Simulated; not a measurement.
# Li2Cr4, r2SCAN: a self-consistent calculation at fixed positions

Program: an electronic-structure code (development build), plane waves with its own PAW datasets. The cell is a known structure type with other elements put in, then strained and with its atoms displaced. It was generated, and needn't be a real material.

## Input

Lengths are in Å, energies in eV and positions fractional. Keys for the starting density, mixing and convergence are left out.

```yaml
crystal:
  lattice:
    - [-0.031053, 3.637666, 3.645741]
    - [3.572629, -0.042949, 3.657638]
    - [3.525894, 3.602828, 0.003785]
  atoms:
    - { symbol: Li, position: [0.011768, 0.005977, 0.963835] }
    - { symbol: Li, position: [0.281643, 0.185583, 0.264389] }
    - { symbol: Cr, position: [0.619141, 0.609329, 0.623738] }
    - { symbol: Cr, position: [0.120449, 0.585304, 0.620883] }
    - { symbol: Cr, position: [0.664812, 0.617325, 0.07834] }
    - { symbol: Cr, position: [0.630106, 0.149614, 0.611697] }
kpoints:
  mp_grid: { grid: [4, 4, 4], shift: [0.5, 0.5, 0.0] }
magnetization:
  spin_polarized: false
scf:
  occupations: { method: fermi_dirac }
  lower_state_search: "off"
hamiltonian:
  pseudopotentials: { kind: paw }
  xc: r2scan
basis:
  ecutwfc: 500
```

## Result

- Free energy: -13934.4687 eV per cell, -2322.4114 eV per atom (its zero depends on the PAW datasets)
- Energy extrapolated to zero smearing: -13934.3512 eV per cell
- Valence electrons: 62
- k-points at the start of the run: 32
- Spin: not polarised

Electrons near each atom are the smooth valence density's integral over a sphere (radii in Å: Li 1.40, Cr 1.40). The spheres may overlap, only waves up to 11 Å⁻¹ are summed, and the values aren't ionic charges.

| Atom | Electrons |
|---|---|
| Li 1 | 2.75 |
| Li 2 | 2.74 |
| Cr 3 | 13.42 |
| Cr 4 | 13.40 |
| Cr 5 | 13.42 |
| Cr 6 | 13.38 |

Long-wave Fourier components of the smooth valence density, as its integral over the cell times exp(-iG·r), in electrons:

| h k l | d, Å | Re | Im |
|---|---|---|---|
| 0 1 0 | 4.217 | -16.9 | 9.11 |
| 1 0 0 | 4.199 | -11.6 | 15.4 |
| 1 1 1 | 4.150 | -12.3 | -14.1 |
| 0 0 1 | 4.144 | -12.7 | 15.8 |
| 1 1 0 | 3.650 | -1.62 | -0.96 |
| 1 0 1 | 3.641 | 0.05 | 0.93 |
| 0 1 1 | 3.564 | 1.27 | -0.45 |
| 0 1 -1 | 2.580 | 3.59 | 7.08 |
| 1 -1 0 | 2.575 | 3.18 | -3.35 |
| 2 1 1 | 2.575 | 4.01 | -6.67 |
| 1 2 1 | 2.555 | 2.56 | 6.64 |
| 1 0 -1 | 2.545 | 4.68 | 2.81 |
| 1 1 2 | 2.520 | 3.78 | -1.25 |
| 1 -1 1 | 2.207 | 10.9 | -10.5 |

This state isn't known to be the ground state.
